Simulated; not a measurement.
# Si2Bi, RPBE: a self-consistent calculation at fixed positions

Program: an electronic-structure code (development build), plane waves with its own PAW datasets. The cell is a known structure type with other elements put in, then strained and with its atoms displaced. It was generated, and needn't be a real material.

## Input

Lengths are in Å, energies in eV and positions fractional. Keys for the starting density, mixing and convergence are left out.

```yaml
crystal:
  lattice:
    - [0.006038, 3.449118, -0.01244]
    - [3.43504, 0.006008, 0.010994]
    - [1.707048, 1.74275, -4.241383]
  atoms:
    - { symbol: Si, position: [0.313658, 0.38544, 0.332686] }
    - { symbol: Si, position: [0.745919, 0.708757, 0.6621] }
    - { symbol: Bi, position: [0.991343, 0.950793, 0.005543] }
kpoints:
  mp_grid: { grid: [6, 6, 4], shift: [0.5, 0.0, 0.0] }
magnetization:
  spin_polarized: false
scf:
  occupations: { method: fermi_dirac }
  lower_state_search: "off"
hamiltonian:
  pseudopotentials: { kind: paw }
  xc: rpbe
basis:
  ecutwfc: 420
```

## Result

- Free energy: -13686.0097 eV per cell, -4562.0032 eV per atom (its zero depends on the PAW datasets)
- Energy extrapolated to zero smearing: -13685.9840 eV per cell
- Valence electrons: 23
- k-points at the start of the run: 72
- Spin: not polarised

Electrons near each atom are the smooth valence density's integral over a sphere (radii in Å: Si 1.40, Bi 1.40). The spheres may overlap, only waves up to 11 Å⁻¹ are summed, and the values aren't ionic charges.

| Atom | Electrons |
|---|---|
| Si 1 | 3.48 |
| Si 2 | 3.48 |
| Bi 3 | 13.19 |

Long-wave Fourier components of the smooth valence density, as its integral over the cell times exp(-iG·r), in electrons:

| h k l | d, Å | Re | Im |
|---|---|---|---|
| 0 0 1 | 4.240 | 8.35 | -0.40 |
| 1 0 1 | 3.203 | 6.56 | 0.49 |
| 0 1 0 | 3.191 | 6.73 | 2.94 |
| 1 0 0 | 3.187 | 7.87 | 0.55 |
| 0 1 1 | 3.177 | 6.94 | 2.59 |
| 1 1 1 | 2.438 | 6.50 | 1.55 |
| 1 -1 0 | 2.430 | 6.65 | -1.42 |
| 1 0 2 | 2.194 | 5.51 | -0.14 |
| 0 1 -1 | 2.190 | 5.19 | 1.61 |
| 1 0 -1 | 2.179 | 5.39 | 0.37 |
| 0 1 2 | 2.176 | 5.26 | 1.11 |
| 0 0 2 | 2.120 | 4.75 | -0.34 |
| 1 -1 1 | 2.117 | 4.66 | -1.37 |
| 1 1 2 | 2.114 | 4.61 | 1.38 |

This state isn't known to be the ground state.
